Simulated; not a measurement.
# As2LaNi2, PBEsol with spin-orbit coupling: a self-consistent calculation at fixed positions

Program: an electronic-structure code (development build), plane waves with its own PAW datasets. The cell is a known structure type with other elements put in, then strained and with its atoms displaced. It was generated, and needn't be a real material.

## Input

Lengths are in Å, energies in eV and positions fractional. Keys for the starting density, mixing and convergence are left out.

```yaml
crystal:
  lattice:
    - [-0.094496, 4.243403, 0.065353]
    - [4.169133, -0.094496, -0.018651]
    - [2.059735, 1.995906, -4.984521]
  atoms:
    - { symbol: As, position: [0.382599, 0.373233, 0.219646] }
    - { symbol: As, position: [0.524746, 0.627728, 0.772752] }
    - { symbol: La, position: [0.96461, 0.97354, 0.010648] }
    - { symbol: Ni, position: [0.651168, 0.214674, 0.543997], spin: 2, spin_axis: [0.35817, 0.34707, -0.86675] }
    - { symbol: Ni, position: [0.263447, 0.706665, 0.524947], spin: 2, spin_axis: [0.35817, 0.34707, -0.86675] }
kpoints:
  mp_grid: { grid: [5, 5, 4], shift: [0.5, 0.5, 0.0] }
magnetization:
  noncollinear: true
  spin_orbit: true
scf:
  occupations: { method: fermi_dirac, width: 0.0114 }
hamiltonian:
  pseudopotentials: { kind: paw_fr }
  xc: pbesol
basis:
  ecutwfc: 420
```

## Result

- Free energy: -27405.8388 eV per cell, -5481.1678 eV per atom (its zero depends on the PAW datasets)
- Energy extrapolated to zero smearing: -27405.8387 eV per cell
- Valence electrons: 77
- k-points at the start of the run: 100
- Spin: spinor wavefunctions, with every site's spin moment under 0.01 μB

Electrons near each atom are the smooth valence density's integral over a sphere (radii in Å: As 1.40, La 1.40, Ni 1.38). The spheres may overlap, only waves up to 11 Å⁻¹ are summed, and the values aren't ionic charges.

| Atom | Electrons |
|---|---|
| As 1 | 14.37 |
| As 2 | 14.83 |
| La 3 | 8.27 |
| Ni 4 | 17.76 |
| Ni 5 | 17.96 |

Long-wave Fourier components of the smooth valence density, as its integral over the cell times exp(-iG·r), in electrons:

| h k l | d, Å | Re | Im |
|---|---|---|---|
| 0 0 1 | 5.006 | -19.9 | 6.57 |
| 1 0 0 | 3.947 | -24.6 | -7.56 |
| 1 0 1 | 3.861 | 1.76 | -2.77 |
| 0 1 1 | 3.857 | -10.8 | 0.27 |
| 0 1 0 | 3.836 | -11.2 | 0.79 |
| 1 -1 0 | 3.040 | -3.24 | 5.25 |
| 1 1 1 | 2.907 | -2.76 | -0.47 |
| 1 0 -1 | 2.662 | 17.0 | 7.05 |
| 1 -1 -1 | 2.631 | 34.2 | 8.23 |
| 0 1 2 | 2.615 | 7.17 | 1.15 |
| 0 1 -1 | 2.595 | 12.8 | -0.01 |
| 1 0 2 | 2.584 | 9.27 | 5.53 |
| 1 -1 1 | 2.567 | 23.1 | -5.79 |
| 1 1 0 | 2.531 | 28.4 | 14.3 |

This state isn't known to be the ground state.
